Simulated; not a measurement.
# La2Ni2O6, PBEsol: a self-consistent calculation at fixed positions

Program: an electronic-structure code (development build), plane waves with its own PAW datasets. The cell matches entry 1000309 of the Crystallography Open Database, at 0.977 times its volume per atom.

## Input

Lengths are in Å, energies in eV and positions fractional. Keys for the starting density, mixing and convergence are left out.

```yaml
crystal:
  lattice:
    - [2.70581519, 1.5622044, 4.33510928]
    - [-2.70581519, 1.5622044, 4.33510928]
    - [0.0, -3.1244088, 4.33510928]
  atoms:
    - { symbol: La, position: [0.25, 0.25, 0.25] }
    - { symbol: La, position: [0.75, 0.75, 0.75] }
    - { symbol: Ni, position: [0.0, 0.0, 0.0], spin: 2.0 }
    - { symbol: Ni, position: [0.5, 0.5, 0.5], spin: -2.0 }
    - { symbol: O, position: [0.7967, 0.7033, 0.25] }
    - { symbol: O, position: [0.25, 0.7967, 0.7033] }
    - { symbol: O, position: [0.7033, 0.25, 0.7967] }
    - { symbol: O, position: [0.2033, 0.2967, 0.75] }
    - { symbol: O, position: [0.75, 0.2033, 0.2967] }
    - { symbol: O, position: [0.2967, 0.75, 0.2033] }
kpoints:
  mp_grid: { grid: [4, 4, 4], shift: [0.0, 0.0, 0.0] }
magnetization:
  spin_polarized: true
scf:
  occupations: { method: fermi_dirac }
hamiltonian:
  pseudopotentials: { kind: paw }
  xc: pbesol
total_charge: 2
basis:
  ecutwfc: 420
```

## Result

- Free energy: -27330.3911 eV per cell, -2733.0391 eV per atom (its zero depends on the PAW datasets)
- Energy extrapolated to zero smearing: -27330.2516 eV per cell
- Valence electrons: 92
- k-points at the start of the run: 14
- Spin: collinear
- Total spin moment of the cell: about -1.2 μB

Electrons near each atom are the smooth valence density's integral over a sphere (radii in Å: La 1.40, Ni 1.38, O 0.95). The spheres may overlap, only waves up to 11 Å⁻¹ are summed, and the values aren't ionic charges. The spin moments are the program's own, from other spheres that don't overlap.

| Atom | Electrons | Spin moment, μB |
|---|---|---|
| La 1 | 8.08 | -0.01 |
| La 2 | 8.08 | -0.01 |
| Ni 3 | 18.49 | -0.37 |
| Ni 4 | 18.49 | -0.37 |
| O 5 | 5.56 | -0.06 |
| O 6 | 5.56 | -0.06 |
| O 7 | 5.56 | -0.06 |
| O 8 | 5.56 | -0.06 |
| O 9 | 5.56 | -0.06 |
| O 10 | 5.56 | -0.06 |

Long-wave Fourier components of the smooth valence density, as its integral over the cell times exp(-iG·r), in electrons:

| h k l | d, Å | Re | Im |
|---|---|---|---|
| 0 1 1 | 3.802 | 27.2 | 0.00 |
| 1 0 1 | 3.802 | 27.2 | 0.00 |
| 1 1 0 | 3.802 | 27.2 | 0.00 |
| 0 1 -1 | 2.706 | 23.0 | 0.00 |
| 1 0 -1 | 2.706 | 23.0 | 0.00 |
| 1 -1 0 | 2.706 | 23.0 | 0.00 |
| 1 1 2 | 2.671 | 24.1 | 0.00 |
| 1 2 1 | 2.671 | 24.1 | 0.00 |
| 2 1 1 | 2.671 | 24.1 | 0.00 |
| 0 1 2 | 2.295 | 8.03 | 0.00 |
| 0 2 1 | 2.295 | -8.03 | 0.00 |
| 1 0 2 | 2.295 | -8.03 | 0.00 |
| 2 0 1 | 2.295 | 8.03 | 0.00 |
| 1 2 0 | 2.295 | 8.03 | 0.00 |

This state isn't known to be the ground state.
